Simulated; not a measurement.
# Li2S2Rb2Bi2Nb2, PBE: a self-consistent calculation at fixed positions

Program: an electronic-structure code (development build), plane waves with its own PAW datasets. The cell is a stack of two films. It was generated, and needn't be a real material.

## Input

Lengths are in Å, energies in eV and positions fractional. Keys for the starting density, mixing and convergence are left out.

```yaml
crystal:
  lattice:
    - [7.991656, -0.094993, -0.004592]
    - [-0.053882, 4.608148, 0.023614]
    - [-0.004773, 0.043276, 8.65808]
  atoms:
    - { symbol: Li, position: [0.457717, 0.995039, 0.35625] }
    - { symbol: Li, position: [0.316734, 0.421388, 0.140308] }
    - { symbol: S, position: [0.356489, 0.426112, 0.444336] }
    - { symbol: S, position: [0.465369, 0.895847, 0.045495] }
    - { symbol: Rb, position: [0.735561, 0.385727, 0.206556] }
    - { symbol: Rb, position: [0.067808, 0.925867, 0.278352] }
    - { symbol: Bi, position: [0.256091, 0.826803, 0.651791] }
    - { symbol: Bi, position: [0.737463, 0.255392, 0.826154] }
    - { symbol: Nb, position: [0.883043, 0.783968, 0.673624] }
    - { symbol: Nb, position: [0.394153, 0.321991, 0.837852] }
kpoints:
  mp_grid: { grid: [3, 4, 2], shift: [0.5, 0.0, 0.0] }
magnetization:
  spin_polarized: false
scf:
  occupations: { method: fermi_dirac }
  lower_state_search: "off"
hamiltonian:
  pseudopotentials: { kind: paw }
  xc: pbe
basis:
  ecutwfc: 420
```

## Result

- Free energy: -42642.7849 eV per cell, -4264.2785 eV per atom (its zero depends on the PAW datasets)
- Energy extrapolated to zero smearing: -42642.5991 eV per cell
- Valence electrons: 92
- k-points at the start of the run: 14
- Spin: not polarised

Electrons near each atom are the smooth valence density's integral over a sphere (radii in Å: Li 1.40, S 1.32, Rb 1.40, Bi 1.40, Nb 1.40). The spheres may overlap, only waves up to 11 Å⁻¹ are summed, and the values aren't ionic charges.

| Atom | Electrons |
|---|---|
| Li 1 | 2.68 |
| Li 2 | 2.65 |
| S 3 | 5.25 |
| S 4 | 5.20 |
| Rb 5 | 7.48 |
| Rb 6 | 7.47 |
| Bi 7 | 12.90 |
| Bi 8 | 13.00 |
| Nb 9 | 11.01 |
| Nb 10 | 11.06 |

Long-wave Fourier components of the smooth valence density, as its integral over the cell times exp(-iG·r), in electrons:

| h k l | d, Å | Re | Im |
|---|---|---|---|
| 0 0 1 | 8.658 | -0.02 | 21.0 |
| 1 0 0 | 7.990 | -8.11 | -3.47 |
| 1 0 -1 | 5.874 | -8.75 | 11.9 |
| 1 0 1 | 5.869 | -12.2 | 8.32 |
| 0 1 0 | 4.607 | 3.34 | -2.19 |
| 0 0 2 | 4.329 | -23.7 | -1.02 |
| 0 1 1 | 4.084 | -4.88 | -15.0 |
| 0 1 -1 | 4.050 | -3.18 | -17.4 |
| 1 -1 0 | 4.032 | -4.54 | -19.4 |
| 2 0 0 | 3.995 | -16.1 | 19.1 |
| 1 1 0 | 3.951 | 18.5 | 10.1 |
| 1 0 -2 | 3.808 | -3.73 | 1.71 |
| 1 0 2 | 3.805 | -12.6 | -17.9 |
| 1 -1 -1 | 3.668 | -9.03 | 6.54 |

This state isn't known to be the ground state.
